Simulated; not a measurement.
# Cu3Ni7SmBa2, r2SCAN +U: a self-consistent calculation at fixed positions

Program: an electronic-structure code (development build), plane waves with its own PAW datasets. The cell is a known structure type with other elements put in, at an estimated volume. It was generated, and needn't be a real material.

## Input

Lengths are in Å, energies in eV and positions fractional. Keys for the starting density, mixing and convergence are left out.

```yaml
crystal:
  lattice:
    - [3.971275, 0.0, 0.0]
    - [0.0, 4.029039, 0.0]
    - [0.0, 0.0, 12.103621]
  atoms:
    - { symbol: Cu, position: [0.0, 0.0, 0.0] }
    - { symbol: Ni, position: [0.0, 0.5, 0.0] }
    - { symbol: Sm, position: [0.5, 0.5, 0.5] }
    - { symbol: Ni, position: [0.5, 0.0, 0.361] }
    - { symbol: Ni, position: [0.5, 0.0, 0.639] }
    - { symbol: Ni, position: [0.0, 0.5, 0.357] }
    - { symbol: Ni, position: [0.0, 0.5, 0.643] }
    - { symbol: Cu, position: [0.0, 0.0, 0.35] }
    - { symbol: Cu, position: [0.0, 0.0, 0.65] }
    - { symbol: Ni, position: [0.0, 0.0, 0.166] }
    - { symbol: Ni, position: [0.0, 0.0, 0.834] }
    - { symbol: Ba, position: [0.5, 0.5, 0.1824] }
    - { symbol: Ba, position: [0.5, 0.5, 0.8176] }
kpoints:
  mp_grid: { grid: [5, 5, 2], shift: [0.5, 0.5, 0.5] }
magnetization:
  spin_polarized: false
scf:
  occupations: { method: gaussian, width: 0.1513 }
hamiltonian:
  pseudopotentials: { kind: paw }
  xc: r2scan
  hubbard:
    projectors: all-electron-ortho-atomic
    sites:
      - { species: Ni, l: d, u_eff: 2.32 }
      - { species: Sm, l: f, u_eff: 3.04 }
basis:
  ecutwfc: 500
```

## Result

- Free energy: -80973.3936 eV per cell, -6228.7226 eV per atom (its zero depends on the PAW datasets)
- Energy extrapolated to zero smearing: -80973.3559 eV per cell
- Valence electrons: 219
- k-points at the start of the run: 9
- Spin: not polarised

Electrons near each atom are the smooth valence density's integral over a sphere (radii in Å: Cu 1.40, Ni 1.38, Sm 1.40, Ba 1.40). The spheres may overlap, only waves up to 11 Å⁻¹ are summed, and the values aren't ionic charges.

| Atom | Electrons |
|---|---|
| Cu 1 | 20.03 |
| Ni 2 | 18.27 |
| Sm 3 | 14.12 |
| Ni 4 | 18.48 |
| Ni 5 | 18.48 |
| Ni 6 | 18.43 |
| Ni 7 | 18.43 |
| Cu 8 | 20.30 |
| Cu 9 | 20.30 |
| Ni 10 | 18.09 |
| Ni 11 | 18.09 |
| Ba 12 | 7.52 |
| Ba 13 | 7.52 |

Eigenvalues of the Hubbard occupation matrices (for one spin):

- Ni 2 3d: 0.80 0.94 0.94 0.96 0.97
- Sm 3 4f: 0.01 0.01 0.01 0.02 0.79 0.98 0.98
- Ni 4 3d: 0.85 0.92 0.92 0.93 0.95
- Ni 5 3d: 0.85 0.92 0.92 0.93 0.95
- Ni 6 3d: 0.86 0.91 0.92 0.93 0.94
- Ni 7 3d: 0.86 0.91 0.92 0.93 0.94
- Ni 10 3d: 0.86 0.92 0.93 0.95 0.96
- Ni 11 3d: 0.86 0.92 0.93 0.95 0.96

Long-wave Fourier components of the smooth valence density, as its integral over the cell times exp(-iG·r), in electrons:

| h k l | d, Å | Re | Im |
|---|---|---|---|
| 0 0 1 | 12.104 | -20.1 | 0.00 |
| 0 0 2 | 6.052 | -2.75 | 0.00 |
| 0 0 3 | 4.035 | 64.9 | 0.00 |
| 0 1 0 | 4.029 | 42.5 | 0.00 |
| 1 0 0 | 3.971 | 73.0 | 0.00 |
| 0 1 1 | 3.823 | 3.30 | 0.00 |
| 0 1 -1 | 3.823 | 3.30 | 0.00 |
| 1 0 1 | 3.773 | 34.6 | 0.00 |
| 1 0 -1 | 3.773 | 34.6 | 0.00 |
| 0 1 2 | 3.354 | -25.5 | 0.00 |
| 0 1 -2 | 3.354 | -25.5 | 0.00 |
| 1 0 2 | 3.320 | 0.42 | 0.00 |
| 1 0 -2 | 3.320 | 0.42 | 0.00 |
| 0 0 4 | 3.026 | -52.2 | 0.00 |

This state isn't known to be the ground state.
